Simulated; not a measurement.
# K3P2F8, a composed functional: a self-consistent calculation at fixed positions

Program: an electronic-structure code (development build), plane waves with its own PAW datasets. The cell is a known structure type with other elements put in, then strained and with its atoms displaced. It was generated, and needn't be a real material.

## Input

Lengths are in Å, energies in eV and positions fractional. Keys for the starting density, mixing and convergence are left out.

```yaml
crystal:
  lattice:
    - [5.75179, 0.066248, 0.146968]
    - [-2.818523, 4.934968, -0.019362]
    - [-2.67323, 1.700953, 7.385168]
  atoms:
    - { symbol: K, position: [0.001797, 0.997463, 0.001519] }
    - { symbol: K, position: [0.207931, 0.789946, 0.629315] }
    - { symbol: K, position: [0.790346, 0.216264, 0.368562] }
    - { symbol: P, position: [0.405382, 0.591854, 0.2195] }
    - { symbol: P, position: [0.591232, 0.40806, 0.781264] }
    - { symbol: F, position: [0.334981, 0.670683, 0.004291] }
    - { symbol: F, position: [0.664087, 0.328666, 0.994292] }
    - { symbol: F, position: [0.287492, 0.713198, 0.305213] }
    - { symbol: F, position: [0.290702, 0.270776, 0.308042] }
    - { symbol: F, position: [0.72693, 0.709442, 0.304902] }
    - { symbol: F, position: [0.711108, 0.290801, 0.694688] }
    - { symbol: F, position: [0.272117, 0.295002, 0.692558] }
    - { symbol: F, position: [0.711395, 0.73122, 0.69677] }
kpoints:
  mp_grid: { grid: [4, 4, 3], shift: [0.0, 0.0, 0.5] }
magnetization:
  spin_polarized: false
scf:
  occupations: { method: methfessel_paxton, width: 0.106 }
  lower_state_search: "off"
hamiltonian:
  pseudopotentials: { kind: paw }
  xc: { exchange: r2scan, correlation: pbe }
basis:
  ecutwfc: 500
```

## Result

- Free energy: -12619.4628 eV per cell, -970.7279 eV per atom (its zero depends on the PAW datasets)
- Energy extrapolated to zero smearing: -12619.4624 eV per cell
- Valence electrons: 93
- k-points at the start of the run: 26
- Spin: not polarised

Electrons near each atom are the smooth valence density's integral over a sphere (radii in Å: K 1.40, P 1.39, F 0.96). The spheres may overlap, only waves up to 11 Å⁻¹ are summed, and the values aren't ionic charges.

| Atom | Electrons |
|---|---|
| K 1 | 7.83 |
| K 2 | 7.85 |
| K 3 | 7.85 |
| P 4 | 9.08 |
| P 5 | 9.19 |
| F 6 | 6.86 |
| F 7 | 6.87 |
| F 8 | 6.89 |
| F 9 | 6.88 |
| F 10 | 6.85 |
| F 11 | 6.89 |
| F 12 | 6.86 |
| F 13 | 6.88 |

Long-wave Fourier components of the smooth valence density, as its integral over the cell times exp(-iG·r), in electrons:

| h k l | d, Å | Re | Im |
|---|---|---|---|
| 0 0 1 | 7.432 | -1.54 | -0.07 |
| 1 0 0 | 4.957 | -9.39 | -0.17 |
| 0 1 0 | 4.827 | -9.34 | 0.13 |
| 1 -1 -1 | 4.777 | -8.96 | -0.19 |
| 0 1 1 | 4.572 | 5.37 | 0.18 |
| 1 -1 0 | 4.561 | 4.62 | -0.41 |
| 1 0 -1 | 4.489 | 4.64 | 0.26 |
| 1 0 1 | 3.835 | -5.52 | 0.13 |
| 0 0 2 | 3.716 | -14.4 | 0.12 |
| 0 1 -1 | 3.671 | -4.80 | 0.41 |
| 1 -1 -2 | 3.633 | -6.29 | -0.10 |
| 1 -1 1 | 3.361 | 12.1 | 0.26 |
| 0 1 2 | 3.352 | 13.6 | -0.38 |
| 1 0 -2 | 3.249 | 12.6 | -0.16 |

This state isn't known to be the ground state.
